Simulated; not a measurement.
# Au, a composed functional: a self-consistent calculation at fixed positions

Program: an electronic-structure code (development build), plane waves with its own PAW datasets. The system is an isolated atom, molecule or cluster in a periodic box.

## Input

Lengths are in Å, energies in eV and positions fractional. Keys for the starting density, mixing and convergence are left out.

```yaml
crystal:
  lattice:
    - [7.630003, 0.0, 0.0]
    - [0.0, 7.427693, 0.0]
    - [0.0, 0.0, 7.391916]
  atoms:
    - { symbol: Au, position: [0.5, 0.5, 0.5], spin: 1.0 }
kpoints:
  mp_grid: { grid: [1, 1, 1], shift: [0, 0, 0] }
magnetization:
  spin_polarized: true
scf:
  occupations: { method: gaussian, width: 0.1182 }
hamiltonian:
  pseudopotentials: { kind: paw }
  xc:
    exchange: pbe
    correlation: pbe
    exx: { coeff: 0.124, omega: 0.281 }
basis:
  ecutwfc: 420
```

## Result

- Free energy: -13147.8109 eV per cell, -13147.8109 eV per atom (its zero depends on the PAW datasets)
- Valence electrons: 19
- k-points at the start of the run: 1
- Spin: collinear
- Total spin moment of the cell: about 1.0 μB

Electrons near each atom are the smooth valence density's integral over a sphere (radii in Å: Au 1.40). The spheres may overlap, only waves up to 11 Å⁻¹ are summed, and the values aren't ionic charges. The spin moments are the program's own, from other spheres that don't overlap.

| Atom | Electrons | Spin moment, μB |
|---|---|---|
| Au 1 | 17.56 | 0.98 |

Long-wave Fourier components of the smooth valence density, as its integral over the cell times exp(-iG·r), in electrons:

| h k l | d, Å | Re | Im |
|---|---|---|---|
| 1 0 0 | 7.630 | -17.5 | 0.00 |
| 0 1 0 | 7.428 | -17.4 | 0.00 |
| 0 0 1 | 7.392 | -17.4 | 0.00 |
| 1 1 0 | 5.322 | 16.1 | 0.00 |
| 1 -1 0 | 5.322 | 16.1 | 0.00 |
| 1 0 1 | 5.309 | 16.1 | 0.00 |
| 1 0 -1 | 5.309 | 16.1 | 0.00 |
| 0 1 1 | 5.239 | 16.0 | 0.00 |
| 0 1 -1 | 5.239 | 16.0 | 0.00 |
| 1 1 1 | 4.319 | -14.9 | 0.00 |
| 1 1 -1 | 4.319 | -14.9 | 0.00 |
| 1 -1 1 | 4.319 | -14.9 | 0.00 |
| 1 -1 -1 | 4.319 | -14.9 | 0.00 |
| 2 0 0 | 3.815 | 14.0 | 0.00 |

This state isn't known to be the ground state.
